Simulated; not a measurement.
# Cu3O7DyBa2, a composed functional: a self-consistent calculation at fixed positions

Program: an electronic-structure code (development build), plane waves with its own PAW datasets. The cell is a known structure type with other elements put in, then strained and with its atoms displaced. It was generated, and needn't be a real material.

## Input

Lengths are in Å, energies in eV and positions fractional. Keys for the starting density, mixing and convergence are left out.

```yaml
crystal:
  lattice:
    - [3.683551, -0.012232, 0.096997]
    - [-0.01241, 3.938109, -0.147178]
    - [0.295625, -0.442138, 11.565475]
  atoms:
    - { symbol: Cu, position: [0.008329, 0.998458, 0.003475] }
    - { symbol: O, position: [0.003167, 0.500067, 0.003197] }
    - { symbol: Dy, position: [0.509745, 0.503138, 0.499329] }
    - { symbol: O, position: [0.496669, 0.014942, 0.359753] }
    - { symbol: O, position: [0.499316, 0.998329, 0.64163] }
    - { symbol: O, position: [0.992932, 0.496689, 0.3552] }
    - { symbol: O, position: [0.983356, 0.498737, 0.643657] }
    - { symbol: Cu, position: [0.987791, 0.004998, 0.348723] }
    - { symbol: Cu, position: [0.0021, 0.01235, 0.644419] }
    - { symbol: O, position: [0.992677, 0.999212, 0.167039] }
    - { symbol: O, position: [0.001069, 0.003973, 0.83253] }
    - { symbol: Ba, position: [0.493129, 0.511402, 0.184184] }
    - { symbol: Ba, position: [0.521273, 0.509982, 0.818164] }
kpoints:
  mp_grid: { grid: [5, 5, 2], shift: [0.0, 0.5, 0.0] }
magnetization:
  spin_polarized: false
scf:
  occupations: { method: fermi_dirac }
  lower_state_search: "off"
hamiltonian:
  pseudopotentials: { kind: paw }
  xc: { exchange: { slater: 0.84, rpw86: 0.16 }, correlation: vwn5 }
total_charge: 2
basis:
  ecutwfc: 420
```

## Result

- Free energy: -45771.5138 eV per cell, -3520.8857 eV per atom (its zero depends on the PAW datasets)
- Energy extrapolated to zero smearing: -45771.0100 eV per cell
- Valence electrons: 137
- k-points at the start of the run: 26
- Spin: not polarised

Electrons near each atom are the smooth valence density's integral over a sphere (radii in Å: Cu 1.40, O 0.95, Dy 1.40, Ba 1.40). The spheres may overlap, only waves up to 11 Å⁻¹ are summed, and the values aren't ionic charges.

| Atom | Electrons |
|---|---|
| Cu 1 | 18.89 |
| O 2 | 5.49 |
| Dy 3 | 17.72 |
| O 4 | 5.63 |
| O 5 | 5.61 |
| O 6 | 5.57 |
| O 7 | 5.57 |
| Cu 8 | 19.41 |
| Cu 9 | 19.37 |
| O 10 | 5.52 |
| O 11 | 5.48 |
| Ba 12 | 7.38 |
| Ba 13 | 7.38 |

Long-wave Fourier components of the smooth valence density, as its integral over the cell times exp(-iG·r), in electrons:

| h k l | d, Å | Re | Im |
|---|---|---|---|
| 0 0 1 | 11.529 | -18.3 | -1.12 |
| 0 0 2 | 5.765 | 9.88 | -1.13 |
| 0 1 0 | 3.930 | 27.4 | -1.26 |
| 0 0 3 | 3.843 | 34.0 | 0.55 |
| 0 1 -1 | 3.808 | 6.90 | 2.00 |
| 1 0 0 | 3.680 | 37.6 | 2.19 |
| 0 1 1 | 3.637 | 7.38 | 0.94 |
| 1 0 1 | 3.559 | 17.5 | -3.16 |
| 1 0 -1 | 3.454 | 16.7 | -1.67 |
| 0 1 -2 | 3.367 | -10.6 | 1.63 |
| 1 0 2 | 3.177 | -3.24 | -2.24 |
| 0 1 2 | 3.139 | -10.4 | -0.34 |
| 1 0 -2 | 3.032 | -0.88 | 0.58 |
| 0 0 4 | 2.882 | -13.7 | -3.38 |

This state isn't known to be the ground state.
